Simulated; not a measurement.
# S2BiYO6, r2SCAN: a self-consistent calculation at fixed positions

Program: an electronic-structure code (development build), plane waves with its own PAW datasets. The cell is a known structure type with other elements put in, then strained and with its atoms displaced. It was generated, and needn't be a real material.

## Input

Lengths are in Å, energies in eV and positions fractional. Keys for the starting density, mixing and convergence are left out.

```yaml
crystal:
  lattice:
    - [-0.005231, 3.960429, 3.994138]
    - [3.967893, 0.013427, 3.97548]
    - [3.990393, 3.964271, -0.009073]
  atoms:
    - { symbol: S, position: [0.241602, 0.281117, 0.229956] }
    - { symbol: S, position: [0.732838, 0.770028, 0.750308] }
    - { symbol: Bi, position: [0.998913, 0.982386, 0.01195] }
    - { symbol: "Y", position: [0.480082, 0.523363, 0.510759] }
    - { symbol: O, position: [0.775763, 0.232646, 0.239115] }
    - { symbol: O, position: [0.220951, 0.760205, 0.268372] }
    - { symbol: O, position: [0.249566, 0.759917, 0.757311] }
    - { symbol: O, position: [0.740857, 0.260164, 0.754724] }
    - { symbol: O, position: [0.230974, 0.220833, 0.780451] }
    - { symbol: O, position: [0.739146, 0.780484, 0.235723] }
kpoints:
  mp_grid: { grid: [4, 4, 4], shift: [0.5, 0.5, 0.5] }
magnetization:
  spin_polarized: false
scf:
  occupations: { method: fermi_dirac, width: 0.0322 }
  lower_state_search: "off"
hamiltonian:
  pseudopotentials: { kind: paw }
  xc: r2scan
basis:
  ecutwfc: 500
```

## Result

- Free energy: -21478.0275 eV per cell, -2147.8028 eV per atom (its zero depends on the PAW datasets)
- Energy extrapolated to zero smearing: -21478.0178 eV per cell
- Valence electrons: 74
- k-points at the start of the run: 32
- Spin: not polarised

Electrons near each atom are the smooth valence density's integral over a sphere (radii in Å: S 1.32, Bi 1.40, Y 1.40, O 0.95). The spheres may overlap, only waves up to 11 Å⁻¹ are summed, and the values aren't ionic charges.

| Atom | Electrons |
|---|---|
| S 1 | 4.62 |
| S 2 | 4.61 |
| Bi 3 | 14.45 |
| Y 4 | 9.85 |
| O 5 | 5.68 |
| O 6 | 5.79 |
| O 7 | 5.82 |
| O 8 | 5.68 |
| O 9 | 5.71 |
| O 10 | 5.79 |

Long-wave Fourier components of the smooth valence density, as its integral over the cell times exp(-iG·r), in electrons:

| h k l | d, Å | Re | Im |
|---|---|---|---|
| 0 0 1 | 4.604 | 5.26 | -0.32 |
| 1 0 0 | 4.598 | 4.78 | -0.87 |
| 1 1 1 | 4.590 | 4.76 | 1.15 |
| 0 1 0 | 4.569 | 5.77 | 2.38 |
| 1 1 0 | 3.989 | 20.2 | 0.66 |
| 0 1 1 | 3.982 | 19.9 | -2.74 |
| 1 0 1 | 3.956 | 19.9 | -1.99 |
| 1 0 -1 | 2.828 | 7.92 | 2.82 |
| 1 1 2 | 2.812 | 7.81 | 0.14 |
| 2 1 1 | 2.812 | 7.92 | -2.28 |
| 1 2 1 | 2.808 | 7.88 | -1.59 |
| 0 1 -1 | 2.805 | 8.01 | -0.32 |
| 1 -1 0 | 2.800 | 7.61 | 1.70 |
| 2 1 0 | 2.409 | 2.02 | 0.02 |

This state isn't known to be the ground state.
